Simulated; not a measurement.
# Sb4Nb5Pd4, r2SCAN: a self-consistent calculation at fixed positions

Program: an electronic-structure code (development build), plane waves with its own PAW datasets. The cell is a known structure type with other elements put in, then strained and with its atoms displaced. It was generated, and needn't be a real material.

## Input

Lengths are in Å, energies in eV and positions fractional. Keys for the starting density, mixing and convergence are left out.

```yaml
crystal:
  lattice:
    - [0.11362, 9.3e-05, 4.012889]
    - [5.108742, -5.070154, 2.163024]
    - [5.188269, 5.263302, -1.849608]
  atoms:
    - { symbol: Sb, position: [0.246036, 0.824757, 0.304483] }
    - { symbol: Sb, position: [0.055366, 0.687963, 0.836436] }
    - { symbol: Sb, position: [0.717522, 0.178969, 0.698893] }
    - { symbol: Sb, position: [0.919613, 0.313334, 0.177135] }
    - { symbol: Nb, position: [0.412908, 0.920815, 0.684958] }
    - { symbol: Nb, position: [0.30336, 0.301939, 0.94135] }
    - { symbol: Nb, position: [0.601047, 0.077247, 0.321434] }
    - { symbol: Nb, position: [0.681631, 0.670214, 0.060858] }
    - { symbol: Pd, position: [0.11479, 0.307201, 0.519023] }
    - { symbol: Pd, position: [0.42488, 0.474468, 0.290509] }
    - { symbol: Pd, position: [0.89671, 0.687727, 0.480995] }
    - { symbol: Pd, position: [0.590029, 0.523171, 0.695337] }
    - { symbol: Nb, position: [0.993501, 0.99711, 0.000998] }
kpoints:
  mp_grid: { grid: [5, 3, 3], shift: [0.0, 0.5, 0.5] }
magnetization:
  spin_polarized: false
scf:
  occupations: { method: fermi_dirac, width: 0.0279 }
  lower_state_search: "off"
hamiltonian:
  pseudopotentials: { kind: paw }
  xc: r2scan
basis:
  ecutwfc: 500
```

## Result

- Free energy: -76757.4692 eV per cell, -5904.4207 eV per atom (its zero depends on the PAW datasets)
- Energy extrapolated to zero smearing: -76757.4599 eV per cell
- Valence electrons: 197
- k-points at the start of the run: 23
- Spin: not polarised

Electrons near each atom are the smooth valence density's integral over a sphere (radii in Å: Sb 1.40, Nb 1.40, Pd 1.40). The spheres may overlap, only waves up to 11 Å⁻¹ are summed, and the values aren't ionic charges.

| Atom | Electrons |
|---|---|
| Sb 1 | 13.73 |
| Sb 2 | 13.84 |
| Sb 3 | 13.80 |
| Sb 4 | 13.95 |
| Nb 5 | 11.43 |
| Nb 6 | 11.50 |
| Nb 7 | 11.41 |
| Nb 8 | 11.54 |
| Pd 9 | 17.71 |
| Pd 10 | 17.87 |
| Pd 11 | 17.64 |
| Pd 12 | 17.74 |
| Nb 13 | 11.76 |

Long-wave Fourier components of the smooth valence density, as its integral over the cell times exp(-iG·r), in electrons:

| h k l | d, Å | Re | Im |
|---|---|---|---|
| 0 0 1 | 7.426 | -15.3 | -0.92 |
| 0 1 0 | 7.153 | -20.9 | -1.01 |
| 0 1 -1 | 5.164 | 9.46 | -0.85 |
| 0 1 1 | 5.139 | 5.32 | 1.50 |
| 1 1 0 | 3.810 | 4.81 | 0.75 |
| 1 1 -1 | 3.738 | 14.3 | 3.93 |
| 1 0 0 | 3.734 | 2.72 | 2.32 |
| 0 0 2 | 3.713 | -13.7 | -0.53 |
| 1 0 -1 | 3.662 | 12.5 | 1.57 |
| 0 2 0 | 3.576 | -14.4 | -1.35 |
| 0 1 -2 | 3.302 | 17.5 | -1.80 |
| 0 1 2 | 3.289 | -10.9 | 4.04 |
| 0 2 -1 | 3.228 | -12.7 | 0.15 |
| 0 2 1 | 3.216 | 19.3 | -2.24 |

This state isn't known to be the ground state.
